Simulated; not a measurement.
# In2N2, r2SCAN: a self-consistent calculation at fixed positions

Program: an electronic-structure code (development build), plane waves with its own PAW datasets. The cell is strained, with displaced atoms. It was generated, and needn't be a real material.

## Input

Lengths are in Å, energies in eV and positions fractional. Keys for the starting density, mixing and convergence are left out.

```yaml
crystal:
  lattice:
    - [-2.249311, 0.008555, 2.251712]
    - [2.250895, -0.005966, 2.253295]
    - [-0.014521, 4.468422, 0.002589]
  atoms:
    - { symbol: In, position: [0.984931, 0.964912, 0.524053] }
    - { symbol: In, position: [0.472514, 0.473904, 0.998821] }
    - { symbol: "N", position: [0.98517, 0.003624, 0.984928] }
    - { symbol: "N", position: [0.475564, 0.510473, 0.488635] }
kpoints:
  mp_grid: { grid: [6, 6, 4], shift: [0.5, 0.5, 0.5] }
magnetization:
  spin_polarized: false
scf:
  occupations: { method: fermi_dirac, width: 0.1364 }
  lower_state_search: "off"
hamiltonian:
  pseudopotentials: { kind: paw }
  xc: r2scan
basis:
  ecutwfc: 500
```

## Result

- Free energy: -11992.3054 eV per cell, -2998.0764 eV per atom (its zero depends on the PAW datasets)
- Energy extrapolated to zero smearing: -11992.3054 eV per cell
- Valence electrons: 36
- k-points at the start of the run: 72
- Spin: not polarised

Electrons near each atom are the smooth valence density's integral over a sphere (radii in Å: In 1.40, N 1.02). The spheres may overlap, only waves up to 11 Å⁻¹ are summed, and the values aren't ionic charges.

| Atom | Electrons |
|---|---|
| In 1 | 11.89 |
| In 2 | 11.81 |
| N 3 | 5.05 |
| N 4 | 5.03 |

Long-wave Fourier components of the smooth valence density, as the integral over the cell of the density times exp(-iG·r), in electrons:

| h k l | d, Å | Re | Im |
|---|---|---|---|
| 0 0 1 | 4.468 | 0.10 | 1.65 |
| 0 1 0 | 3.185 | -0.07 | 0.60 |
| 1 0 0 | 3.183 | 0.11 | -0.83 |
| 1 0 1 | 2.599 | -7.06 | 0.46 |
| 0 1 -1 | 2.598 | -6.57 | -4.22 |
| 0 1 1 | 2.589 | -6.92 | -1.34 |
| 1 0 -1 | 2.586 | -6.74 | -2.44 |
| 1 1 0 | 2.252 | 15.9 | 4.03 |
| 1 -1 0 | 2.250 | 16.3 | 0.20 |
| 0 0 2 | 2.234 | 16.0 | -0.74 |
| 1 -1 1 | 2.015 | 0.23 | 1.27 |
| 1 1 1 | 2.012 | -0.22 | 0.88 |
| 1 1 -1 | 2.010 | 0.27 | -0.72 |
| 1 -1 -1 | 2.004 | 0.03 | -0.40 |

This state isn't known to be the ground state.
